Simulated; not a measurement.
# Pt4Ho2, PBE: a self-consistent calculation at fixed positions

Program: an electronic-structure code (development build), plane waves with its own PAW datasets. The cell matches entry 1523545 of the Crystallography Open Database, at 0.962 times its volume per atom.

## Input

Lengths are in Å, energies in eV and positions fractional. Keys for the starting density, mixing and convergence are left out.

```yaml
crystal:
  lattice:
    - [0.0, 3.747011, 3.747011]
    - [3.747011, 0.0, 3.747011]
    - [3.747011, 3.747011, 0.0]
  atoms:
    - { symbol: Pt, position: [0.625, 0.625, 0.625] }
    - { symbol: Pt, position: [0.125, 0.625, 0.625] }
    - { symbol: Pt, position: [0.625, 0.625, 0.125] }
    - { symbol: Pt, position: [0.625, 0.125, 0.625] }
    - { symbol: Ho, position: [0.0, 0.0, 0.0], spin: 4.0 }
    - { symbol: Ho, position: [0.25, 0.25, 0.25], spin: 4.0 }
kpoints:
  mp_grid: { grid: [4, 4, 4], shift: [0.0, 0.0, 0.0] }
magnetization:
  spin_polarized: true
scf:
  occupations: { method: fermi_dirac }
hamiltonian:
  pseudopotentials: { kind: paw }
  xc: pbe
basis:
  ecutwfc: 420
```

## Result

- Free energy: -72736.8679 eV per cell, -12122.8113 eV per atom (its zero depends on the PAW datasets)
- Energy extrapolated to zero smearing: -72736.7457 eV per cell
- Valence electrons: 114
- k-points at the start of the run: 36 (the crystal's symmetry wasn't imposed)
- Spin: collinear
- Total spin moment of the cell: about 7.2 μB

Electrons near each atom are the smooth valence density's integral over a sphere (radii in Å: Pt 1.40, Ho 1.40). The spheres may overlap, only waves up to 11 Å⁻¹ are summed, and the values aren't ionic charges. The spin moments are the program's own, from other spheres that don't overlap.

| Atom | Electrons | Spin moment, μB |
|---|---|---|
| Pt 1 | 17.29 | 0.01 |
| Pt 2 | 17.29 | 0.02 |
| Pt 3 | 17.29 | 0.02 |
| Pt 4 | 17.29 | 0.01 |
| Ho 5 | 19.00 | 3.57 |
| Ho 6 | 19.00 | 3.57 |

Long-wave Fourier components of the smooth valence density, as its integral over the cell times exp(-iG·r), in electrons:

| h k l | d, Å | Re | Im |
|---|---|---|---|
| 0 1 0 | 4.327 | -3.27 | 3.27 |
| 1 0 0 | 4.327 | -3.27 | 3.27 |
| 1 1 1 | 4.327 | -3.27 | -3.27 |
| 0 0 1 | 4.327 | -3.27 | 3.27 |
| 1 -1 0 | 2.650 | 24.5 | 0.00 |
| 0 1 -1 | 2.650 | 24.5 | 0.00 |
| 1 0 -1 | 2.650 | 24.5 | 0.00 |
| 1 2 1 | 2.650 | 24.5 | 0.00 |
| 2 1 1 | 2.650 | 24.5 | 0.00 |
| 1 1 2 | 2.650 | 24.5 | 0.00 |
| 0 2 1 | 2.260 | 21.7 | 21.7 |
| 1 1 -1 | 2.260 | 21.7 | -21.7 |
| 1 2 0 | 2.260 | 21.7 | 21.7 |
| 1 -1 1 | 2.260 | 21.7 | -21.7 |

This state isn't known to be the ground state. An open f shell has many self-consistent states, and a run often ends in a higher one.
